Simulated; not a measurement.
# LiSi3Rh, r2SCAN +U with spin-orbit coupling: a self-consistent calculation at fixed positions

Program: an electronic-structure code (development build), plane waves with its own PAW datasets. The cell is a known structure type with other elements put in, at an estimated volume. It was generated, and needn't be a real material.

## Input

Lengths are in Å, energies in eV and positions fractional. Keys for the starting density, mixing and convergence are left out.

```yaml
crystal:
  lattice:
    - [0.0, 4.147426, 0.0]
    - [4.147426, 0.0, 0.0]
    - [2.073713, 2.073713, -5.272365]
  atoms:
    - { symbol: Li, position: [0.626, 0.626, 0.748] }
    - { symbol: Si, position: [0.752, 0.252, 0.496] }
    - { symbol: Si, position: [0.252, 0.752, 0.496] }
    - { symbol: Rh, position: [0.0, 0.0, 0.0], spin: 1, spin_axis: [0.34372, 0.34372, -0.87391] }
    - { symbol: Si, position: [0.391, 0.391, 0.218] }
kpoints:
  mp_grid: { grid: [5, 5, 4], shift: [0.0, 0.0, 0.5] }
magnetization:
  noncollinear: true
  spin_orbit: true
scf:
  occupations: { method: fermi_dirac }
hamiltonian:
  pseudopotentials: { kind: paw_fr }
  xc: r2scan
  hubbard:
    projectors: all-electron-ortho-atomic
    sites: [{ species: Rh, l: d, u_eff: 3.5 }]
basis:
  ecutwfc: 500
```

## Result

- Free energy: -8525.2692 eV per cell, -1705.0538 eV per atom (its zero depends on the PAW datasets)
- Energy extrapolated to zero smearing: -8525.2463 eV per cell
- Valence electrons: 32
- k-points at the start of the run: 50
- Spin: spinor wavefunctions
- Total spin moment of the cell: about (0.7, 0.7, -1.7) μB

Electrons near each atom are the smooth valence density's integral over a sphere (radii in Å: Li 1.40, Si 1.40, Rh 1.40). The spheres may overlap, only waves up to 11 Å⁻¹ are summed, and the values aren't ionic charges. The spin moments are the program's own, under a smooth weight round each atom that overlaps its neighbours', so an atom can show some of a neighbour's spin and they needn't add up to the total.

| Atom | Electrons | Spin moment (x, y, z), μB |
|---|---|---|
| Li 1 | 3.17 | 0.00, 0.00, -0.01 |
| Si 2 | 3.14 | 0.00, 0.01, -0.01 |
| Si 3 | 3.14 | 0.01, 0.00, -0.01 |
| Rh 4 | 15.64 | 0.52, 0.52, -1.31 |
| Si 5 | 3.29 | 0.01, 0.01, -0.03 |

Eigenvalues of the Hubbard occupation matrices (spin and orbital together):

- Rh 4 4d: 0.08 0.10 0.97 0.98 0.98 0.98 0.98 0.99 0.99 0.99

Long-wave Fourier components of the smooth valence density, as its integral over the cell times exp(-iG·r), in electrons:

| h k l | d, Å | Re | Im |
|---|---|---|---|
| 0 0 1 | 5.272 | 9.67 | -0.22 |
| 0 1 0 | 3.860 | 9.67 | 0.40 |
| 0 1 1 | 3.860 | 9.66 | -0.39 |
| 1 0 0 | 3.860 | 9.67 | 0.40 |
| 1 0 1 | 3.860 | 9.66 | -0.39 |
| 1 1 1 | 2.933 | 11.4 | 0.00 |
| 1 -1 0 | 2.933 | 11.4 | 0.00 |
| 0 1 2 | 2.682 | 11.3 | -0.59 |
| 0 1 -1 | 2.682 | 11.3 | 0.59 |
| 1 0 2 | 2.682 | 11.3 | -0.59 |
| 1 0 -1 | 2.682 | 11.3 | 0.59 |
| 0 0 2 | 2.636 | 8.49 | -0.26 |
| 1 1 0 | 2.563 | 10.4 | -1.16 |
| 1 1 2 | 2.563 | 10.5 | 1.16 |

This state isn't known to be the ground state.
